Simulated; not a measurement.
# O2Cu4, PBE: a self-consistent calculation at fixed positions

Program: an electronic-structure code (development build), plane waves with its own PAW datasets. The cell matches entry 1010963 of the Crystallography Open Database, at 0.972 times its volume per atom.

## Input

Lengths are in Å, energies in eV and positions fractional. Keys for the starting density, mixing and convergence are left out.

```yaml
crystal:
  lattice:
    - [4.217459, 0.0, 0.0]
    - [0.0, 4.217459, 0.0]
    - [0.0, 0.0, 4.217459]
  atoms:
    - { symbol: O, position: [0.0, 0.0, 0.0] }
    - { symbol: O, position: [0.5, 0.5, 0.5] }
    - { symbol: Cu, position: [0.25, 0.25, 0.25] }
    - { symbol: Cu, position: [0.25, 0.75, 0.75] }
    - { symbol: Cu, position: [0.75, 0.75, 0.25] }
    - { symbol: Cu, position: [0.75, 0.25, 0.75] }
kpoints:
  mp_grid: { grid: [4, 4, 4], shift: [0.0, 0.0, 0.0] }
magnetization:
  spin_polarized: false
scf:
  occupations: { method: fermi_dirac }
  lower_state_search: "off"
hamiltonian:
  pseudopotentials: { kind: paw }
  xc: pbe
basis:
  ecutwfc: 420
```

## Result

- Free energy: -27632.8828 eV per cell, -4605.4805 eV per atom (its zero depends on the PAW datasets)
- Energy extrapolated to zero smearing: -27632.8810 eV per cell
- Valence electrons: 88
- k-points at the start of the run: 10
- Spin: not polarised

Electrons near each atom are the smooth valence density's integral over a sphere (radii in Å: O 0.95, Cu 1.40). The spheres may overlap, only waves up to 11 Å⁻¹ are summed, and the values aren't ionic charges.

| Atom | Electrons |
|---|---|
| O 1 | 5.77 |
| O 2 | 5.77 |
| Cu 3 | 19.04 |
| Cu 4 | 19.04 |
| Cu 5 | 19.04 |
| Cu 6 | 19.04 |

Long-wave Fourier components of the smooth valence density, as its integral over the cell times exp(-iG·r), in electrons:

| h k l | d, Å | Re | Im |
|---|---|---|---|
| 0 1 1 | 2.982 | 8.71 | 0.00 |
| 0 1 -1 | 2.982 | 8.71 | 0.00 |
| 1 0 1 | 2.982 | 8.71 | 0.00 |
| 1 0 -1 | 2.982 | 8.71 | 0.00 |
| 1 1 0 | 2.982 | 8.71 | 0.00 |
| 1 -1 0 | 2.982 | 8.71 | 0.00 |
| 1 1 1 | 2.435 | 0.00 | 52.2 |
| 1 1 -1 | 2.435 | 0.00 | -52.2 |
| 1 -1 1 | 2.435 | 0.00 | -52.2 |
| 1 -1 -1 | 2.435 | 0.00 | 52.2 |
| 0 0 2 | 2.109 | -41.0 | 0.00 |
| 0 2 0 | 2.109 | -41.0 | 0.00 |
| 2 0 0 | 2.109 | -41.0 | 0.00 |
| 1 2 1 | 1.722 | 4.79 | 0.00 |

This state isn't known to be the ground state.
